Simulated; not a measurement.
# VF6Cs2Tl, r2SCAN: a self-consistent calculation at fixed positions

Program: an electronic-structure code (development build), plane waves with its own PAW datasets. The cell is a slab in vacuum. It was generated, and needn't be a real material.

## Input

Lengths are in Å, energies in eV and positions fractional. Keys for the starting density, mixing and convergence are left out.

```yaml
crystal:
  lattice:
    - [6.477727, 0.0, 0.0]
    - [-3.228628, -5.616751, 0.0]
    - [0.0, 0.0, 20.99119891]
  atoms:
    - { symbol: V, position: [0.190478, 0.80385, 0.53726931] }
    - { symbol: F, position: [0.32239, 0.065918, 0.48430528] }
    - { symbol: F, position: [0.499556, 0.928104, 0.58460934] }
    - { symbol: F, position: [0.054355, 0.500607, 0.58990574] }
    - { symbol: F, position: [0.921478, 0.625981, 0.47924472] }
    - { symbol: F, position: [0.048144, 0.895801, 0.59506839] }
    - { symbol: F, position: [0.329105, 0.638363, 0.48649828] }
    - { symbol: Cs, position: [0.535249, 0.442037, 0.59438154] }
    - { symbol: Cs, position: [0.885801, 0.129746, 0.47444132] }
    - { symbol: Tl, position: [0.543229, 0.481063, 0.40493161] }
kpoints:
  mp_grid: { grid: [3, 3, 1], shift: [0.5, 0.5, 0.0] }
magnetization:
  spin_polarized: true
scf:
  occupations: { method: fermi_dirac }
hamiltonian:
  pseudopotentials: { kind: paw }
  xc: r2scan
efield:
  axis: 3
  dipole_correction: true
  amplitude: -0.108
basis:
  ecutwfc: 500
```

## Result

- Free energy: -30616.1229 eV per cell, -3061.6123 eV per atom (its zero depends on the PAW datasets)
- Energy extrapolated to zero smearing: -30616.0780 eV per cell
- Valence electrons: 86
- k-points at the start of the run: 5
- Spin: collinear
- Total spin moment of the cell: about 2.0 μB

Electrons near each atom are the smooth valence density's integral over a sphere (radii in Å: V 1.40, F 0.96, Cs 1.40, Tl 1.40). The spheres may overlap, only waves up to 11 Å⁻¹ are summed, and the values aren't ionic charges. The spin moments are the program's own, from other spheres that don't overlap.

| Atom | Electrons | Spin moment, μB |
|---|---|---|
| V 1 | 13.07 | 1.31 |
| F 2 | 6.76 | 0.01 |
| F 3 | 6.71 | 0.02 |
| F 4 | 6.70 | 0.00 |
| F 5 | 6.73 | 0.01 |
| F 6 | 6.75 | 0.00 |
| F 7 | 6.72 | 0.00 |
| Cs 8 | 6.68 | 0.00 |
| Cs 9 | 6.67 | 0.00 |
| Tl 10 | 11.09 | 0.02 |

Long-wave Fourier components of the smooth valence density, as its integral over the cell times exp(-iG·r), in electrons:

| h k l | d, Å | Re | Im |
|---|---|---|---|
| 0 0 1 | 20.991 | -77.5 | 8.49 |
| 0 0 2 | 10.496 | 55.4 | -13.9 |
| 0 0 3 | 6.997 | -28.0 | 14.2 |
| 0 1 0 | 5.617 | -6.57 | 16.5 |
| 1 0 0 | 5.616 | -1.70 | -14.8 |
| 1 -1 0 | 5.607 | -6.40 | -15.4 |
| 0 1 1 | 5.426 | -0.95 | -10.1 |
| 0 1 -1 | 5.426 | 10.1 | -21.2 |
| 1 0 1 | 5.425 | 5.63 | 20.4 |
| 1 0 -1 | 5.425 | -5.16 | 8.75 |
| 1 -1 1 | 5.417 | 9.23 | 5.34 |
| 1 -1 -1 | 5.417 | 5.94 | 22.0 |
| 0 0 4 | 5.248 | 4.76 | -9.44 |
| 0 1 2 | 4.952 | 10.0 | 4.07 |

This state isn't known to be the ground state.
